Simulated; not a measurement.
# AgLa, PBE: a self-consistent calculation at fixed positions

Program: an electronic-structure code (development build), plane waves with its own PAW datasets. The cell is a known structure type with other elements put in, at an estimated volume. It was generated, and needn't be a real material.

## Input

Lengths are in Å, energies in eV and positions fractional. Keys for the starting density, mixing and convergence are left out.

```yaml
crystal:
  lattice:
    - [3.806662, 0.0, 0.0]
    - [0.0, 3.806662, 0.0]
    - [0.0, 0.0, 3.806662]
  atoms:
    - { symbol: Ag, position: [0.0, 0.0, 0.0] }
    - { symbol: La, position: [0.5, 0.5, 0.5] }
kpoints:
  mp_grid: { grid: [5, 5, 5], shift: [0.5, 0.5, 0.5] }
magnetization:
  spin_polarized: false
scf:
  occupations: { method: gaussian, width: 0.2757 }
  lower_state_search: "off"
hamiltonian:
  pseudopotentials: { kind: paw }
  xc: pbe
basis:
  ecutwfc: 420
```

## Result

- Free energy: -13841.2140 eV per cell, -6920.6070 eV per atom (its zero depends on the PAW datasets)
- Energy extrapolated to zero smearing: -13841.1690 eV per cell
- Valence electrons: 30
- k-points at the start of the run: 10
- Spin: not polarised

Electrons near each atom are the smooth valence density's integral over a sphere (radii in Å: Ag 1.40, La 1.40). The spheres may overlap, only waves up to 11 Å⁻¹ are summed, and the values aren't ionic charges.

| Atom | Electrons |
|---|---|
| Ag 1 | 18.08 |
| La 2 | 8.18 |

Long-wave Fourier components of the smooth valence density, as its integral over the cell times exp(-iG·r), in electrons:

| h k l | d, Å | Re | Im |
|---|---|---|---|
| 0 0 1 | 3.807 | 9.06 | 0.00 |
| 0 1 0 | 3.807 | 9.06 | 0.00 |
| 1 0 0 | 3.807 | 9.06 | 0.00 |
| 0 1 1 | 2.692 | 14.8 | 0.00 |
| 0 1 -1 | 2.692 | 14.8 | 0.00 |
| 1 0 1 | 2.692 | 14.8 | 0.00 |
| 1 0 -1 | 2.692 | 14.8 | 0.00 |
| 1 1 0 | 2.692 | 14.8 | 0.00 |
| 1 -1 0 | 2.692 | 14.8 | 0.00 |
| 1 1 1 | 2.198 | 7.28 | 0.00 |
| 1 1 -1 | 2.198 | 7.28 | 0.00 |
| 1 -1 1 | 2.198 | 7.28 | 0.00 |
| 1 -1 -1 | 2.198 | 7.28 | 0.00 |
| 0 0 2 | 1.903 | 8.87 | 0.00 |

This state isn't known to be the ground state.
